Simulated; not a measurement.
# F6Cr2Ga2, a composed functional: a self-consistent calculation at fixed positions

Program: an electronic-structure code (development build), plane waves with its own PAW datasets. The cell is a known structure type with other elements put in, then strained and with its atoms displaced. It was generated, and needn't be a real material.

## Input

Lengths are in Å, energies in eV and positions fractional. Keys for the starting density, mixing and convergence are left out.

```yaml
crystal:
  lattice:
    - [5.37167, -0.00102, 0.0015]
    - [-2.686718, 4.657867, 0.001329]
    - [-2.684629, 1.555364, 5.376644]
  atoms:
    - { symbol: F, position: [0.920334, 0.720265, 0.754368] }
    - { symbol: F, position: [0.271749, 0.450353, 0.740639] }
    - { symbol: F, position: [0.564818, 0.107822, 0.740082] }
    - { symbol: F, position: [0.101634, 0.2913, 0.264559] }
    - { symbol: F, position: [0.708793, 0.561773, 0.259025] }
    - { symbol: F, position: [0.45657, 0.921069, 0.257575] }
    - { symbol: Cr, position: [0.343051, 0.674534, 0.003435] }
    - { symbol: Cr, position: [0.688249, 0.335724, 0.016043] }
    - { symbol: Ga, position: [0.060908, 0.939123, 0.178479] }
    - { symbol: Ga, position: [0.93775, 0.039697, 0.836503] }
kpoints:
  mp_grid: { grid: [2, 2, 2], shift: [0, 0, 0] }
magnetization:
  spin_polarized: false
scf:
  occupations: { method: fermi_dirac }
hamiltonian:
  pseudopotentials: { kind: paw }
  xc: { preset: r2scan0, exx: 0.119 }
basis:
  ecutwfc: 500
```

## Result

The hybrid ran on the mesh above. Its free energy and density were then corrected to a 4×4×4 mesh, by adding the change that an r2SCAN run showed between the two meshes.

- Free energy: -19192.4964 eV per cell, -1919.2496 eV per atom (its zero depends on the PAW datasets)
- Valence electrons: 96
- k-points at the start of the run: 8
- Spin: not polarised

Electrons near each atom are the smooth valence density's integral over a sphere (radii in Å: F 0.96, Cr 1.40, Ga 1.40). The spheres may overlap, only waves up to 11 Å⁻¹ are summed, and the values aren't ionic charges.

| Atom | Electrons |
|---|---|
| F 1 | 6.75 |
| F 2 | 6.71 |
| F 3 | 6.72 |
| F 4 | 6.73 |
| F 5 | 6.74 |
| F 6 | 6.74 |
| Cr 7 | 13.13 |
| Cr 8 | 13.09 |
| Ga 9 | 12.75 |
| Ga 10 | 12.83 |

Long-wave Fourier components of the smooth valence density, as its integral over the cell times exp(-iG·r), in electrons:

| h k l | d, Å | Re | Im |
|---|---|---|---|
| 0 0 1 | 5.377 | 32.9 | -1.96 |
| 0 1 0 | 4.473 | 4.89 | 1.29 |
| 1 -1 -1 | 4.472 | 4.04 | 0.42 |
| 1 0 0 | 4.471 | 5.32 | 1.02 |
| 0 1 1 | 4.035 | 3.03 | 1.78 |
| 1 -1 0 | 4.031 | 2.48 | 0.06 |
| 1 0 -1 | 4.028 | 4.17 | 0.15 |
| 1 0 1 | 3.049 | -4.03 | 2.88 |
| 1 -1 -2 | 3.048 | -5.25 | -1.29 |
| 0 1 -1 | 3.047 | -3.78 | 1.22 |
| 1 -2 -1 | 2.689 | 20.1 | -2.56 |
| 0 0 2 | 2.688 | -21.6 | -0.32 |
| 1 1 0 | 2.688 | 19.1 | 0.63 |
| 2 -1 -1 | 2.686 | 18.8 | -2.80 |

This state isn't known to be the ground state.
